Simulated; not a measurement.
# Se2W, PBE: a self-consistent calculation at fixed positions

Program: an electronic-structure code (development build), plane waves with its own PAW datasets. The cell is a known structure type with other elements put in, at an estimated volume. It was generated, and needn't be a real material.

## Input

Lengths are in Å, energies in eV and positions fractional. Keys for the starting density, mixing and convergence are left out.

```yaml
crystal:
  lattice:
    - [3.344883, 0.0, 0.0]
    - [-1.672442, 2.896758, 0.0]
    - [-1.672442, 0.965586, 6.567839]
  atoms:
    - { symbol: Se, position: [0.7497, 0.2503, 0.249] }
    - { symbol: W, position: [0.3333, 0.6667, 0.0] }
    - { symbol: Se, position: [0.5833, 0.4167, 0.75] }
kpoints:
  mp_grid: { grid: [6, 6, 3], shift: [0.0, 0.0, 0.0] }
magnetization:
  spin_polarized: false
scf:
  occupations: { method: fermi_dirac }
  lower_state_search: "off"
hamiltonian:
  pseudopotentials: { kind: paw }
  xc: pbe
basis:
  ecutwfc: 420
```

## Result

- Free energy: -21324.6124 eV per cell, -7108.2041 eV per atom (its zero depends on the PAW datasets)
- Energy extrapolated to zero smearing: -21324.6122 eV per cell
- Valence electrons: 46
- k-points at the start of the run: 34
- Spin: not polarised

Electrons near each atom are the smooth valence density's integral over a sphere (radii in Å: Se 1.40, W 1.40). The spheres may overlap, only waves up to 11 Å⁻¹ are summed, and the values aren't ionic charges.

| Atom | Electrons |
|---|---|
| Se 1 | 15.23 |
| W 2 | 12.58 |
| Se 3 | 15.23 |

Long-wave Fourier components of the smooth valence density, as its integral over the cell times exp(-iG·r), in electrons:

| h k l | d, Å | Re | Im |
|---|---|---|---|
| 0 0 1 | 6.568 | 12.1 | 0.00 |
| 0 0 2 | 3.284 | -14.9 | -0.14 |
| 0 1 0 | 2.866 | -12.6 | -9.83 |
| 1 0 0 | 2.866 | -12.6 | 9.83 |
| 1 -1 -1 | 2.866 | -12.6 | -9.83 |
| 0 1 1 | 2.779 | -8.49 | -3.21 |
| 1 0 -1 | 2.779 | -8.49 | 3.21 |
| 1 -1 0 | 2.779 | -8.49 | -3.21 |
| 0 1 -1 | 2.497 | 1.94 | 13.1 |
| 1 0 1 | 2.497 | 1.94 | -13.1 |
| 1 -1 -2 | 2.497 | 1.93 | 13.1 |
| 0 1 2 | 2.334 | 5.16 | 17.9 |
| 1 0 -2 | 2.334 | 5.16 | -17.9 |
| 1 -1 1 | 2.334 | 5.16 | 17.9 |

This state isn't known to be the ground state.
